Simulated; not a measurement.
# Ag8Lu2, a composed functional: a self-consistent calculation at fixed positions

Program: an electronic-structure code (development build), plane waves with its own PAW datasets. The cell is disordered. It was generated, and needn't be a real material.

## Input

Lengths are in Å, energies in eV and positions fractional. Keys for the starting density, mixing and convergence are left out.

```yaml
crystal:
  lattice:
    - [6.117584, -0.000975, -0.607071]
    - [-0.058494, 6.142452, -0.172433]
    - [0.267763, -0.234216, 5.05115]
  atoms:
    - { symbol: Ag, position: [0.350331, 0.761423, 0.144771] }
    - { symbol: Ag, position: [0.784452, 0.331918, 0.463352] }
    - { symbol: Ag, position: [0.697372, 0.554572, 0.903113] }
    - { symbol: Ag, position: [0.096681, 0.409714, 0.008836] }
    - { symbol: Ag, position: [0.437475, 0.116034, 0.570571] }
    - { symbol: Ag, position: [0.817392, 0.097872, 0.869871] }
    - { symbol: Ag, position: [0.079378, 0.06734, 0.281187] }
    - { symbol: Ag, position: [0.444211, 0.178468, 0.076162] }
    - { symbol: Lu, position: [0.196527, 0.713034, 0.636009] }
    - { symbol: Lu, position: [0.741899, 0.789391, 0.429654] }
kpoints:
  mp_grid: { grid: [3, 3, 4], shift: [0.0, 0.0, 0.5] }
magnetization:
  spin_polarized: false
scf:
  occupations: { method: fermi_dirac }
  lower_state_search: "off"
hamiltonian:
  pseudopotentials: { kind: paw }
  xc: { exchange: r2scan, correlation: pbe }
basis:
  ecutwfc: 500
```

## Result

- Free energy: -90308.5370 eV per cell, -9030.8537 eV per atom (its zero depends on the PAW datasets)
- Energy extrapolated to zero smearing: -90308.4802 eV per cell
- Valence electrons: 202
- k-points at the start of the run: 18
- Spin: not polarised

Electrons near each atom are the smooth valence density's integral over a sphere (radii in Å: Ag 1.40, Lu 1.40). The spheres may overlap, only waves up to 11 Å⁻¹ are summed, and the values aren't ionic charges.

| Atom | Electrons |
|---|---|
| Ag 1 | 18.39 |
| Ag 2 | 18.29 |
| Ag 3 | 18.20 |
| Ag 4 | 18.28 |
| Ag 5 | 18.38 |
| Ag 6 | 18.31 |
| Ag 7 | 18.44 |
| Ag 8 | 18.35 |
| Lu 9 | 22.89 |
| Lu 10 | 22.98 |

Long-wave Fourier components of the smooth valence density, as its integral over the cell times exp(-iG·r), in electrons:

| h k l | d, Å | Re | Im |
|---|---|---|---|
| 1 0 0 | 6.141 | -1.47 | 5.57 |
| 0 1 0 | 6.128 | 12.3 | -1.44 |
| 0 0 1 | 5.044 | -1.80 | -5.77 |
| 1 -1 0 | 4.360 | -20.7 | -5.65 |
| 1 1 0 | 4.315 | 1.81 | -8.81 |
| 0 1 -1 | 4.046 | -14.0 | -4.97 |
| 1 0 -1 | 3.990 | 7.21 | -13.1 |
| 1 0 1 | 3.812 | -10.9 | -12.3 |
| 0 1 1 | 3.758 | -18.3 | -33.3 |
| 1 1 -1 | 3.427 | 18.6 | -14.4 |
| 1 -1 1 | 3.332 | 6.70 | -3.97 |
| 1 -1 -1 | 3.266 | -0.31 | 37.3 |
| 1 1 1 | 3.149 | -21.2 | 3.19 |
| 2 0 0 | 3.070 | -34.6 | 1.35 |

This state isn't known to be the ground state.
